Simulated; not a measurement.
# CoTiF6, r2SCAN with spin-orbit coupling: a self-consistent calculation at fixed positions

Program: an electronic-structure code (development build), plane waves with its own PAW datasets. The cell is a known structure type with other elements put in, at an estimated volume. It was generated, and needn't be a real material.

## Input

Lengths are in Å, energies in eV and positions fractional. Keys for the starting density, mixing and convergence are left out.

```yaml
crystal:
  lattice:
    - [5.350217, 0.0, 0.0]
    - [-2.675109, 4.633429, 0.0]
    - [-2.675109, 1.544476, 4.561946]
  atoms:
    - { symbol: Co, position: [0.0, 0.0, 0.0], spin: 3, spin_axis: [-0.48556, 0.28034, 0.82804] }
    - { symbol: Ti, position: [0.5, 0.5, 0.5], spin: 1, spin_axis: [-0.48556, 0.28034, 0.82804] }
    - { symbol: F, position: [0.168, 0.249, 0.252] }
    - { symbol: F, position: [0.751, 0.667, 0.252] }
    - { symbol: F, position: [0.333, 0.832, 0.252] }
    - { symbol: F, position: [0.832, 0.751, 0.748] }
    - { symbol: F, position: [0.249, 0.333, 0.748] }
    - { symbol: F, position: [0.667, 0.168, 0.748] }
kpoints:
  mp_grid: { grid: [4, 4, 4], shift: [0.0, 0.0, 0.5] }
magnetization:
  noncollinear: true
  spin_orbit: true
scf:
  occupations: { method: fermi_dirac, width: 0.0788 }
hamiltonian:
  pseudopotentials: { kind: paw_fr }
  xc: r2scan
basis:
  ecutwfc: 500
```

## Result

- Free energy: -12499.3636 eV per cell, -1562.4205 eV per atom (its zero depends on the PAW datasets)
- Energy extrapolated to zero smearing: -12499.3615 eV per cell
- Valence electrons: 71
- k-points at the start of the run: 32
- Spin: spinor wavefunctions
- Total spin moment of the cell: about (-1.5, 0.8, 2.5) μB

Electrons near each atom are the smooth valence density's integral over a sphere (radii in Å: Co 1.39, Ti 1.40, F 0.96). The spheres may overlap, only waves up to 11 Å⁻¹ are summed, and the values aren't ionic charges. The spin moments are the program's own, under a smooth weight round each atom that overlaps its neighbours', so an atom can show some of a neighbour's spin and they needn't add up to the total.

| Atom | Electrons | Spin moment (x, y, z), μB |
|---|---|---|
| Co 1 | 16.68 | -1.30, 0.75, 2.22 |
| Ti 2 | 11.35 | 0.00, 0.00, 0.00 |
| F 3 | 6.74 | -0.07, 0.04, 0.11 |
| F 4 | 6.74 | -0.07, 0.04, 0.11 |
| F 5 | 6.74 | -0.07, 0.04, 0.11 |
| F 6 | 6.74 | -0.07, 0.04, 0.11 |
| F 7 | 6.74 | -0.07, 0.04, 0.11 |
| F 8 | 6.74 | -0.07, 0.04, 0.11 |

Long-wave Fourier components of the smooth valence density, as its integral over the cell times exp(-iG·r), in electrons:

| h k l | d, Å | Re | Im |
|---|---|---|---|
| 0 0 1 | 4.562 | 4.95 | 0.00 |
| 0 1 0 | 4.389 | 5.42 | 0.00 |
| 1 -1 -1 | 4.389 | 5.42 | 0.00 |
| 1 0 0 | 4.389 | 5.42 | 0.00 |
| 0 1 1 | 3.837 | 30.7 | 0.00 |
| 1 -1 0 | 3.837 | 30.7 | 0.00 |
| 1 0 -1 | 3.837 | 30.7 | 0.00 |
| 0 1 -1 | 2.752 | 10.7 | 0.00 |
| 1 -1 -2 | 2.752 | 10.7 | 0.00 |
| 1 0 1 | 2.752 | 10.7 | 0.00 |
| 1 -2 -1 | 2.675 | 5.45 | 0.00 |
| 1 1 0 | 2.675 | 5.45 | 0.00 |
| 2 -1 -1 | 2.675 | 5.45 | 0.00 |
| 0 1 2 | 2.357 | 5.00 | 0.00 |

This state isn't known to be the ground state.
